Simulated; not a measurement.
# F6PtMn, r2SCAN +U: a self-consistent calculation at fixed positions

Program: an electronic-structure code (development build), plane waves with its own PAW datasets. The cell is strained, with displaced atoms. It was generated, and needn't be a real material.

## Input

Lengths are in Å, energies in eV and positions fractional. Keys for the starting density, mixing and convergence are left out.

```yaml
crystal:
  lattice:
    - [5.096777, -0.043424, 0.023673]
    - [-2.585995, 4.426723, -0.011248]
    - [0.047131, -2.936037, 4.809785]
  atoms:
    - { symbol: F, position: [0.259935, 0.892887, 0.728325] }
    - { symbol: F, position: [0.873867, 0.101855, 0.767794] }
    - { symbol: F, position: [0.608493, 0.438463, 0.754082] }
    - { symbol: F, position: [0.761794, 0.089842, 0.23169] }
    - { symbol: F, position: [0.158641, 0.904485, 0.245897] }
    - { symbol: F, position: [0.305982, 0.4987, 0.268561] }
    - { symbol: Pt, position: [0.96965, 0.964929, 0.956237] }
    - { symbol: Mn, position: [0.489177, 0.988017, 0.50957] }
kpoints:
  mp_grid: { grid: [4, 5, 4], shift: [0.0, 0.0, 0.0] }
magnetization:
  spin_polarized: true
scf:
  occupations: { method: tetrahedron }
hamiltonian:
  pseudopotentials: { kind: paw }
  xc: r2scan
  hubbard:
    projectors: atomic
    sites: [{ species: Mn, l: d, u: 3.3, j: 0.99 }]
basis:
  ecutwfc: 500
```

## Result

- Free energy: -21295.2999 eV per cell, -2661.9125 eV per atom (its zero depends on the PAW datasets)
- Valence electrons: 75
- k-points at the start of the run: 42
- Spin: collinear
- Total spin moment of the cell: about 5.0 μB

Electrons near each atom are the smooth valence density's integral over a sphere (radii in Å: F 0.96, Pt 1.40, Mn 1.40). The spheres may overlap, only waves up to 11 Å⁻¹ are summed, and the values aren't ionic charges. The spin moments are the program's own, from other spheres that don't overlap.

| Atom | Electrons | Spin moment, μB |
|---|---|---|
| F 1 | 6.84 | 0.04 |
| F 2 | 6.96 | 0.03 |
| F 3 | 6.79 | 0.06 |
| F 4 | 6.76 | 0.03 |
| F 5 | 6.74 | 0.02 |
| F 6 | 6.75 | 0.02 |
| Pt 7 | 17.66 | 0.30 |
| Mn 8 | 15.31 | 3.45 |

Eigenvalues of the Hubbard occupation matrices (spin up; spin down):

- Mn 8 3d: 0.72 0.97 0.99 1.00 1.00; 0.08 0.09 0.11 0.18 0.26

Long-wave Fourier components of the smooth valence density, as its integral over the cell times exp(-iG·r), in electrons:

| h k l | d, Å | Re | Im |
|---|---|---|---|
| 0 0 1 | 4.810 | 1.45 | 4.42 |
| 1 -1 0 | 4.238 | 0.25 | 0.82 |
| 0 1 -1 | 4.212 | 0.40 | -3.40 |
| 1 0 0 | 4.200 | 2.07 | -1.11 |
| 1 -1 1 | 3.797 | 32.3 | 3.81 |
| 0 1 0 | 3.760 | 31.5 | 1.65 |
| 1 0 -1 | 3.730 | 31.2 | 5.55 |
| 1 0 1 | 2.796 | 13.3 | 4.67 |
| 0 1 -2 | 2.790 | 11.0 | 3.22 |
| 1 -1 -1 | 2.790 | 11.8 | -2.18 |
| 1 -2 1 | 2.563 | 3.66 | 1.50 |
| 2 -1 0 | 2.548 | 7.54 | 6.57 |
| 1 1 -1 | 2.526 | 7.13 | 0.30 |
| 1 -1 2 | 2.429 | -2.70 | 6.80 |

This state isn't known to be the ground state.
